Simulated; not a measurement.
# Sr2InTaO6, PBE: a self-consistent calculation at fixed positions

Program: an electronic-structure code (development build), plane waves with its own PAW datasets. The cell is disordered. It was generated, and needn't be a real material.

## Input

Lengths are in Å, energies in eV and positions fractional. Keys for the starting density, mixing and convergence are left out.

```yaml
crystal:
  lattice:
    - [4.837528, -0.306979, -0.400198]
    - [0.003743, 5.071682, 0.287015]
    - [-0.223144, -1.511575, 6.209424]
  atoms:
    - { symbol: Sr, position: [0.920373, 0.701646, 0.703863] }
    - { symbol: Sr, position: [0.753618, 0.823951, 0.208992] }
    - { symbol: In, position: [0.126412, 0.352745, 0.317425] }
    - { symbol: Ta, position: [0.512321, 0.15975, 0.61921] }
    - { symbol: O, position: [0.171693, 0.166166, 0.867893] }
    - { symbol: O, position: [0.426633, 0.80639, 0.866109] }
    - { symbol: O, position: [0.847541, 0.370047, 0.981222] }
    - { symbol: O, position: [0.664439, 0.324915, 0.237855] }
    - { symbol: O, position: [0.388804, 0.681533, 0.548894] }
    - { symbol: O, position: [0.432876, 0.422467, 0.981006] }
kpoints:
  mp_grid: { grid: [4, 4, 3], shift: [0.0, 0.5, 0.5] }
magnetization:
  spin_polarized: false
scf:
  occupations: { method: fermi_dirac }
  lower_state_search: "off"
hamiltonian:
  pseudopotentials: { kind: paw }
  xc: pbe
basis:
  ecutwfc: 420
```

## Result

- Free energy: -26009.9713 eV per cell, -2600.9971 eV per atom (its zero depends on the PAW datasets)
- Energy extrapolated to zero smearing: -26009.8491 eV per cell
- Valence electrons: 82
- k-points at the start of the run: 24
- Spin: not polarised

Electrons near each atom are the smooth valence density's integral over a sphere (radii in Å: Sr 1.40, In 1.40, Ta 1.40, O 0.95). The spheres may overlap, only waves up to 11 Å⁻¹ are summed, and the values aren't ionic charges.

| Atom | Electrons |
|---|---|
| Sr 1 | 8.14 |
| Sr 2 | 8.14 |
| In 3 | 11.50 |
| Ta 4 | 10.70 |
| O 5 | 5.37 |
| O 6 | 5.44 |
| O 7 | 5.42 |
| O 8 | 5.47 |
| O 9 | 5.50 |
| O 10 | 5.35 |

Long-wave Fourier components of the smooth valence density, as the integral over the cell of the density times exp(-iG·r), in electrons:

| h k l | d, Å | Re | Im |
|---|---|---|---|
| 0 0 1 | 6.248 | 1.06 | 2.87 |
| 0 1 0 | 4.977 | -8.42 | -9.17 |
| 1 0 0 | 4.821 | -7.12 | 0.12 |
| 0 1 -1 | 4.311 | 5.00 | -10.2 |
| 1 0 -1 | 4.046 | -4.45 | 11.0 |
| 1 -1 0 | 3.624 | 0.07 | 2.19 |
| 1 0 1 | 3.623 | 8.66 | -2.67 |
| 0 1 1 | 3.577 | -10.4 | 4.74 |
| 1 1 0 | 3.322 | -8.99 | -0.17 |
| 1 1 -1 | 3.219 | 3.18 | -10.7 |
| 1 -1 1 | 3.208 | 15.2 | -5.18 |
| 0 0 2 | 3.124 | -5.82 | 2.01 |
| 1 -1 -1 | 3.066 | -4.94 | 3.35 |
| 0 1 -2 | 2.905 | -9.87 | 1.97 |

This state isn't known to be the ground state.
